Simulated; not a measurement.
# Hg6S3RuCl4, PBE: a self-consistent calculation at fixed positions

Program: an electronic-structure code (development build), plane waves with its own PAW datasets. The cell is a crystal's, with a point defect. It was generated, and needn't be a real material.

## Input

Lengths are in Å, energies in eV and positions fractional. Keys for the starting density, mixing and convergence are left out.

```yaml
crystal:
  lattice:
    - [-4.412105, 4.566776, 4.738987]
    - [4.124484, -4.596132, 4.480722]
    - [4.526488, 4.710515, -4.768344]
  atoms:
    - { symbol: Hg, position: [0.247126, 0.559353, 0.303578] }
    - { symbol: Hg, position: [0.752355, 0.94696, 0.192461] }
    - { symbol: Hg, position: [0.306359, 0.249856, 0.549152] }
    - { symbol: Hg, position: [0.196209, 0.747291, 0.946885] }
    - { symbol: Hg, position: [0.54781, 0.305304, 0.251073] }
    - { symbol: Hg, position: [0.94238, 0.192672, 0.73742] }
    - { symbol: S, position: [0.54436, 0.538377, 0.543041] }
    - { symbol: S, position: [0.507638, 0.996852, 0.95512] }
    - { symbol: S, position: [0.959939, 0.508211, 0.002277] }
    - { symbol: Ru, position: [0.999334, 0.961208, 0.50167] }
    - { symbol: Cl, position: [0.01429, 0.016536, 0.011003] }
    - { symbol: Cl, position: [0.497512, 3.0e-06, 0.479682] }
    - { symbol: Cl, position: [0.483689, 0.499864, 0.0021] }
    - { symbol: Cl, position: [0.005845, 0.48165, 0.508797] }
kpoints:
  mp_grid: { grid: [3, 3, 3], shift: [0.0, 0.0, 0.5] }
magnetization:
  spin_polarized: false
scf:
  occupations: { method: fermi_dirac }
  lower_state_search: "off"
hamiltonian:
  pseudopotentials: { kind: paw }
  xc: pbe
basis:
  ecutwfc: 420
```

## Result

- Free energy: -95783.1867 eV per cell, -6841.6562 eV per atom (its zero depends on the PAW datasets)
- Energy extrapolated to zero smearing: -95783.0019 eV per cell
- Valence electrons: 182
- k-points at the start of the run: 14
- Spin: not polarised

Electrons near each atom are the smooth valence density's integral over a sphere (radii in Å: Hg 1.40, S 1.32, Ru 1.40, Cl 1.28). The spheres may overlap, only waves up to 11 Å⁻¹ are summed, and the values aren't ionic charges.

| Atom | Electrons |
|---|---|
| Hg 1 | 18.45 |
| Hg 2 | 18.58 |
| Hg 3 | 18.60 |
| Hg 4 | 18.48 |
| Hg 5 | 18.60 |
| Hg 6 | 18.77 |
| S 7 | 5.29 |
| S 8 | 5.23 |
| S 9 | 5.25 |
| Ru 10 | 15.04 |
| Cl 11 | 6.14 |
| Cl 12 | 6.16 |
| Cl 13 | 6.14 |
| Cl 14 | 6.14 |

Long-wave Fourier components of the smooth valence density, as its integral over the cell times exp(-iG·r), in electrons:

| h k l | d, Å | Re | Im |
|---|---|---|---|
| 0 1 -1 | 6.550 | -9.28 | 20.2 |
| 1 0 0 | 6.517 | 9.14 | -20.5 |
| 1 0 -1 | 6.510 | -8.20 | -20.3 |
| 0 0 1 | 6.401 | -10.3 | -20.3 |
| 1 -1 0 | 6.242 | 8.91 | 18.2 |
| 0 1 0 | 6.105 | 9.04 | -17.4 |
| 1 -1 1 | 4.637 | -28.9 | 1.27 |
| 1 1 -1 | 4.603 | -29.1 | -0.99 |
| 1 -1 -1 | 4.318 | -26.9 | 2.11 |
| 1 1 -2 | 3.831 | -9.46 | -30.5 |
| 0 1 -2 | 3.818 | 26.7 | 35.8 |
| 2 0 -1 | 3.783 | 7.80 | -35.1 |
| 2 -1 0 | 3.737 | -11.6 | 35.1 |
| 1 0 1 | 3.719 | 7.51 | 34.6 |

This state isn't known to be the ground state.
